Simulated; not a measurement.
# Ge2As6, a composed functional: a self-consistent calculation at fixed positions

Program: an electronic-structure code (development build), plane waves with its own PAW datasets. The cell is a known structure type with other elements put in, then strained and with its atoms displaced. It was generated, and needn't be a real material.

## Input

Lengths are in Å, energies in eV and positions fractional. Keys for the starting density, mixing and convergence are left out.

```yaml
crystal:
  lattice:
    - [6.044734, -0.036731, -0.110963]
    - [-3.054177, 5.50305, 0.163626]
    - [-3.131263, 1.957208, 5.51175]
  atoms:
    - { symbol: Ge, position: [0.98855, 0.997858, 0.024005] }
    - { symbol: Ge, position: [0.470249, 0.518597, 0.464543] }
    - { symbol: As, position: [0.869605, 0.769767, 0.728443] }
    - { symbol: As, position: [0.191143, 0.341288, 0.732997] }
    - { symbol: As, position: [0.635085, 0.139137, 0.741613] }
    - { symbol: As, position: [0.149088, 0.24116, 0.248674] }
    - { symbol: As, position: [0.749811, 0.662017, 0.234896] }
    - { symbol: As, position: [0.35359, 0.841427, 0.26914] }
kpoints:
  mp_grid: { grid: [4, 4, 4], shift: [0.0, 0.5, 0.0] }
magnetization:
  spin_polarized: false
scf:
  occupations: { method: fermi_dirac }
  lower_state_search: "off"
hamiltonian:
  pseudopotentials: { kind: paw }
  xc: { exchange: r2scan, correlation: pbesol }
basis:
  ecutwfc: 500
```

## Result

- Free energy: -37826.3405 eV per cell, -4728.2926 eV per atom (its zero depends on the PAW datasets)
- Energy extrapolated to zero smearing: -37826.2477 eV per cell
- Valence electrons: 118
- k-points at the start of the run: 32
- Spin: not polarised

Electrons near each atom are the smooth valence density's integral over a sphere (radii in Å: Ge 1.40, As 1.40). The spheres may overlap, only waves up to 11 Å⁻¹ are summed, and the values aren't ionic charges.

| Atom | Electrons |
|---|---|
| Ge 1 | 14.03 |
| Ge 2 | 13.84 |
| As 3 | 13.79 |
| As 4 | 13.96 |
| As 5 | 13.99 |
| As 6 | 14.12 |
| As 7 | 14.23 |
| As 8 | 14.38 |

Long-wave Fourier components of the smooth valence density, as its integral over the cell times exp(-iG·r), in electrons:

| h k l | d, Å | Re | Im |
|---|---|---|---|
| 0 0 1 | 5.414 | -3.86 | -4.64 |
| 0 1 0 | 5.132 | 3.89 | 2.54 |
| 1 -1 -1 | 5.130 | 2.16 | 4.67 |
| 1 0 0 | 4.992 | 4.84 | -2.02 |
| 0 1 1 | 4.629 | 37.8 | 1.10 |
| 1 0 -1 | 4.444 | 36.4 | -0.83 |
| 1 -1 0 | 4.347 | 35.3 | 7.67 |
| 1 -1 -2 | 3.309 | 9.42 | 5.79 |
| 0 1 -1 | 3.203 | 4.64 | -3.65 |
| 1 0 1 | 3.197 | 7.09 | 8.77 |
| 1 -2 -1 | 3.142 | -8.52 | 6.32 |
| 1 1 0 | 3.112 | -8.49 | -0.05 |
| 2 -1 -1 | 3.021 | -4.75 | 0.71 |
| 0 1 2 | 2.845 | -3.24 | -3.64 |

This state isn't known to be the ground state.
